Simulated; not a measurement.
# Ca2Ti2N4, PBE +U: a self-consistent calculation at fixed positions

Program: an electronic-structure code (development build), plane waves with its own PAW datasets. The cell matches entry 4002732 of the Crystallography Open Database, at 1.037 times its volume per atom.

## Input

Lengths are in Å, energies in eV and positions fractional. Keys for the starting density, mixing and convergence are left out.

```yaml
crystal:
  lattice:
    - [3.98458, 0.0, 0.0]
    - [0.0, 3.65723, 0.0]
    - [0.0, 0.0, 7.634219]
  atoms:
    - { symbol: Ca, position: [0.25, 0.75, 0.849] }
    - { symbol: Ca, position: [0.75, 0.25, 0.151] }
    - { symbol: Ti, position: [0.25, 0.75, 0.414] }
    - { symbol: Ti, position: [0.75, 0.25, 0.586] }
    - { symbol: "N", position: [0.25, 0.25, 0.5255] }
    - { symbol: "N", position: [0.75, 0.75, 0.4745] }
    - { symbol: "N", position: [0.25, 0.75, 0.1632] }
    - { symbol: "N", position: [0.75, 0.25, 0.8368] }
kpoints:
  mp_grid: { grid: [5, 5, 3], shift: [0.5, 0.5, 0.0] }
magnetization:
  spin_polarized: true
scf:
  occupations: { method: fermi_dirac, width: 0.0577 }
hamiltonian:
  pseudopotentials: { kind: paw }
  xc: pbe
  hubbard:
    projectors: all-electron-ortho-atomic
    sites: [{ species: Ti, l: d, u_eff: 2.48 }]
    double_counting: amf
basis:
  ecutwfc: 420
```

## Result

- Free energy: -10180.2292 eV per cell, -1272.5287 eV per atom (its zero depends on the PAW datasets)
- Energy extrapolated to zero smearing: -10180.2292 eV per cell
- Valence electrons: 64
- k-points at the start of the run: 18
- Spin: collinear, with every site's spin moment under 0.01 μB

Electrons near each atom are the smooth valence density's integral over a sphere (radii in Å: Ca 1.40, Ti 1.40, N 1.02). The spheres may overlap, only waves up to 11 Å⁻¹ are summed, and the values aren't ionic charges.

| Atom | Electrons |
|---|---|
| Ca 1 | 8.48 |
| Ca 2 | 8.48 |
| Ti 3 | 11.83 |
| Ti 4 | 11.83 |
| N 5 | 5.00 |
| N 6 | 5.00 |
| N 7 | 4.78 |
| N 8 | 4.78 |

Long-wave Fourier components of the smooth valence density, as its integral over the cell times exp(-iG·r), in electrons:

| h k l | d, Å | Re | Im |
|---|---|---|---|
| 0 0 1 | 7.634 | -12.7 | 0.00 |
| 0 0 2 | 3.817 | 7.59 | 0.00 |
| 1 0 1 | 3.532 | -3.61 | 0.00 |
| 1 0 -1 | 3.532 | 3.61 | 0.00 |
| 0 1 1 | 3.298 | 5.87 | 0.00 |
| 0 1 -1 | 3.298 | -5.87 | 0.00 |
| 1 0 2 | 2.756 | 14.1 | 0.00 |
| 1 0 -2 | 2.756 | -14.1 | 0.00 |
| 1 1 0 | 2.694 | 23.5 | 0.00 |
| 1 -1 0 | 2.694 | -23.5 | 0.00 |
| 0 1 2 | 2.641 | -17.6 | 0.00 |
| 0 1 -2 | 2.641 | 17.6 | 0.00 |
| 0 0 3 | 2.545 | -20.0 | 0.00 |
| 1 1 1 | 2.541 | 3.82 | 0.00 |

This state isn't known to be the ground state.
